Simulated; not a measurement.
# C3SbO6, B3LYP: a self-consistent calculation at fixed positions

Program: an electronic-structure code (development build), plane waves with its own PAW datasets. The cell is a known structure type with other elements put in, at an estimated volume. It was generated, and needn't be a real material.

## Input

Lengths are in Å, energies in eV and positions fractional. Keys for the starting density, mixing and convergence are left out.

```yaml
crystal:
  lattice:
    - [3.548695, 2.489971, 0.0]
    - [3.548695, -2.489971, 0.0]
    - [1.747737, 0.0, -6.251258]
  atoms:
    - { symbol: C, position: [0.709, 0.291, 0.5] }
    - { symbol: C, position: [0.308, 0.196, 0.306] }
    - { symbol: C, position: [0.804, 0.692, 0.694] }
    - { symbol: Sb, position: [0.0, 0.0, 0.0] }
    - { symbol: O, position: [0.395, 0.313, 0.451] }
    - { symbol: O, position: [0.687, 0.605, 0.549] }
    - { symbol: O, position: [0.498, 0.086, 0.124] }
    - { symbol: O, position: [0.914, 0.502, 0.876] }
    - { symbol: O, position: [0.793, 0.023, 0.684] }
    - { symbol: O, position: [0.977, 0.207, 0.316] }
kpoints:
  mp_grid: { grid: [3, 3, 2], shift: [0, 0, 0] }
magnetization:
  spin_polarized: false
scf:
  occupations: { method: fermi_dirac, width: 0.0207 }
hamiltonian:
  pseudopotentials: { kind: paw }
  xc: b3lyp
basis:
  ecutwfc: 420
```

## Result

The hybrid ran on the mesh above. Its free energy and density were then corrected to a 5×5×3 mesh, by adding the change that a BLYP run showed between the two meshes.

- Free energy: -10656.4697 eV per cell, -1065.6470 eV per atom (its zero depends on the PAW datasets)
- Valence electrons: 63
- k-points at the start of the run: 8
- Spin: not polarised

Electrons near each atom are the smooth valence density's integral over a sphere (radii in Å: C 1.06, Sb 1.40, O 0.95). The spheres may overlap, only waves up to 11 Å⁻¹ are summed, and the values aren't ionic charges.

| Atom | Electrons |
|---|---|
| C 1 | 4.80 |
| C 2 | 5.18 |
| C 3 | 5.18 |
| Sb 4 | 13.02 |
| O 5 | 6.05 |
| O 6 | 6.05 |
| O 7 | 5.90 |
| O 8 | 5.90 |
| O 9 | 5.96 |
| O 10 | 5.96 |

Long-wave Fourier components of the smooth valence density, as its integral over the cell times exp(-iG·r), in electrons:

| h k l | d, Å | Re | Im |
|---|---|---|---|
| 0 0 1 | 6.251 | 0.15 | 0.00 |
| 0 1 0 | 4.025 | 9.61 | -12.0 |
| 1 0 0 | 4.025 | 9.61 | 12.0 |
| 0 1 1 | 3.659 | 1.15 | -1.24 |
| 1 0 1 | 3.659 | 1.15 | 1.24 |
| 1 1 0 | 3.418 | 0.23 | 0.00 |
| 1 1 1 | 3.410 | 2.41 | 0.00 |
| 0 1 -1 | 3.164 | 22.9 | 8.62 |
| 1 0 -1 | 3.164 | 22.9 | -8.62 |
| 0 0 2 | 3.126 | 9.11 | 0.00 |
| 1 1 -1 | 2.708 | 4.59 | 0.00 |
| 1 1 2 | 2.696 | 13.7 | 0.00 |
| 0 1 2 | 2.683 | 6.28 | -7.58 |
| 1 0 2 | 2.683 | 6.28 | 7.58 |

This state isn't known to be the ground state.
